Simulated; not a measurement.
# Li8Si4Zn4, r2SCAN: a self-consistent calculation at fixed positions

Program: an electronic-structure code (development build), plane waves with its own PAW datasets. The cell is a crystal's, with a point defect. It was generated, and needn't be a real material.

## Input

Lengths are in Å, energies in eV and positions fractional. Keys for the starting density, mixing and convergence are left out.

```yaml
crystal:
  lattice:
    - [4.314289, 0.000957, 0.000145]
    - [-2.156316, 3.735909, 0.000442]
    - [0.000561, 0.002301, 16.701747]
  atoms:
    - { symbol: Li, position: [0.33569, 0.672519, 0.047551] }
    - { symbol: Si, position: [0.643349, 0.309912, 0.95686] }
    - { symbol: Zn, position: [0.005862, 0.005625, 0.381065] }
    - { symbol: Zn, position: [0.027054, 0.007667, 0.611274] }
    - { symbol: Li, position: [0.333333, 0.660916, 0.54262] }
    - { symbol: Li, position: [0.66674, 0.34294, 0.461026] }
    - { symbol: Zn, position: [0.985742, 0.995104, 0.135962] }
    - { symbol: Zn, position: [0.989074, 0.000385, 0.864717] }
    - { symbol: Si, position: [0.331751, 0.666595, 0.87393] }
    - { symbol: Si, position: [0.692346, 0.353741, 0.123306] }
    - { symbol: Li, position: [0.340523, 0.673812, 0.710153] }
    - { symbol: Li, position: [0.648164, 0.31393, 0.289479] }
    - { symbol: Li, position: [0.323641, 0.66905, 0.2073] }
    - { symbol: Li, position: [0.632449, 0.315745, 0.797081] }
    - { symbol: Li, position: [0.339881, 0.647544, 0.378333] }
    - { symbol: Si, position: [0.672025, 0.328451, 0.621222] }
kpoints:
  mp_grid: { grid: [5, 5, 1], shift: [0.0, 0.0, 0.0] }
magnetization:
  spin_polarized: false
scf:
  occupations: { method: gaussian, width: 0.0322 }
  lower_state_search: "off"
hamiltonian:
  pseudopotentials: { kind: paw }
  xc: r2scan
basis:
  ecutwfc: 500
```

## Result

- Free energy: -17500.5907 eV per cell, -1093.7869 eV per atom (its zero depends on the PAW datasets)
- Energy extrapolated to zero smearing: -17500.5890 eV per cell
- Valence electrons: 88
- k-points at the start of the run: 13
- Spin: not polarised

Electrons near each atom are the smooth valence density's integral over a sphere (radii in Å: Li 1.40, Si 1.40, Zn 1.40). The spheres may overlap, only waves up to 11 Å⁻¹ are summed, and the values aren't ionic charges.

| Atom | Electrons |
|---|---|
| Li 1 | 2.66 |
| Si 2 | 2.98 |
| Zn 3 | 11.11 |
| Zn 4 | 11.31 |
| Li 5 | 2.69 |
| Li 6 | 2.67 |
| Zn 7 | 11.31 |
| Zn 8 | 11.36 |
| Si 9 | 3.30 |
| Si 10 | 3.31 |
| Li 11 | 2.56 |
| Li 12 | 2.58 |
| Li 13 | 2.66 |
| Li 14 | 2.73 |
| Li 15 | 2.86 |
| Si 16 | 3.31 |

Long-wave Fourier components of the smooth valence density, as the integral over the cell of the density times exp(-iG·r), in electrons:

| h k l | d, Å | Re | Im |
|---|---|---|---|
| 0 0 1 | 16.702 | -0.61 | 0.41 |
| 0 0 2 | 8.351 | 0.61 | -0.26 |
| 0 0 3 | 5.567 | -6.60 | 1.47 |
| 0 0 4 | 4.175 | -38.2 | -2.30 |
| 1 0 0 | 3.737 | 25.1 | -1.22 |
| 0 1 0 | 3.736 | 26.1 | -0.35 |
| 1 -1 0 | 3.736 | 26.0 | 0.49 |
| 1 0 1 | 3.647 | -0.40 | 1.41 |
| 1 0 -1 | 3.647 | -2.25 | 2.89 |
| 0 1 1 | 3.647 | -0.49 | 1.16 |
| 0 1 -1 | 3.646 | -1.47 | 0.81 |
| 1 -1 -1 | 3.646 | -2.62 | 1.80 |
| 1 -1 1 | 3.646 | -0.88 | 1.40 |
| 1 0 2 | 3.411 | -1.59 | -0.95 |

This state isn't known to be the ground state.
